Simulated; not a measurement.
# Rh2, PBE: a self-consistent calculation at fixed positions

Program: an electronic-structure code (development build), plane waves with its own PAW datasets. The system is an isolated atom, molecule or cluster in a periodic box.

## Input

Lengths are in Å, energies in eV and positions fractional. Keys for the starting density, mixing and convergence are left out.

```yaml
crystal:
  lattice:
    - [10.607169, 0.0, 0.0]
    - [0.0, 12.255038, 0.0]
    - [0.0, 0.0, 12.246248]
  atoms:
    - { symbol: Rh, position: [0.141229, 0.839411, 0.524293] }
    - { symbol: Rh, position: [0.352478, 0.750972, 0.447797] }
kpoints:
  mp_grid: { grid: [1, 1, 1], shift: [0.0, 0.0, 0.0] }
magnetization:
  spin_polarized: false
scf:
  occupations: { method: cold, width: 0.0259 }
  lower_state_search: "off"
hamiltonian:
  pseudopotentials: { kind: paw }
  xc: pbe
basis:
  ecutwfc: 420
```

## Result

- Free energy: -12795.4735 eV per cell, -6397.7367 eV per atom (its zero depends on the PAW datasets)
- Energy extrapolated to zero smearing: -12795.4627 eV per cell
- Valence electrons: 34
- k-points at the start of the run: 1
- Spin: not polarised

Electrons near each atom are the smooth valence density's integral over a sphere (radii in Å: Rh 1.40). The spheres may overlap, only waves up to 11 Å⁻¹ are summed, and the values aren't ionic charges.

| Atom | Electrons |
|---|---|
| Rh 1 | 15.74 |
| Rh 2 | 15.74 |

Long-wave Fourier components of the smooth valence density, as its integral over the cell times exp(-iG·r), in electrons:

| h k l | d, Å | Re | Im |
|---|---|---|---|
| 0 1 0 | 12.255 | 8.87 | 30.4 |
| 0 0 1 | 12.246 | -31.9 | -2.80 |
| 1 0 0 | 10.607 | 0.51 | -25.8 |
| 0 1 1 | 8.662 | -5.42 | -27.3 |
| 0 1 -1 | 8.662 | -11.6 | -29.7 |
| 1 1 0 | 8.020 | 28.2 | -7.64 |
| 1 -1 0 | 8.020 | -18.0 | -5.63 |
| 1 0 1 | 8.018 | -3.09 | 28.6 |
| 1 0 -1 | 8.018 | 1.34 | 19.7 |
| 1 1 1 | 6.709 | -29.8 | 5.31 |
| 1 1 -1 | 6.709 | -23.4 | 8.58 |
| 1 -1 1 | 6.709 | 21.7 | 8.97 |
| 1 -1 -1 | 6.709 | 11.6 | 2.56 |
| 0 2 0 | 6.128 | -21.5 | 13.8 |

This state isn't known to be the ground state.
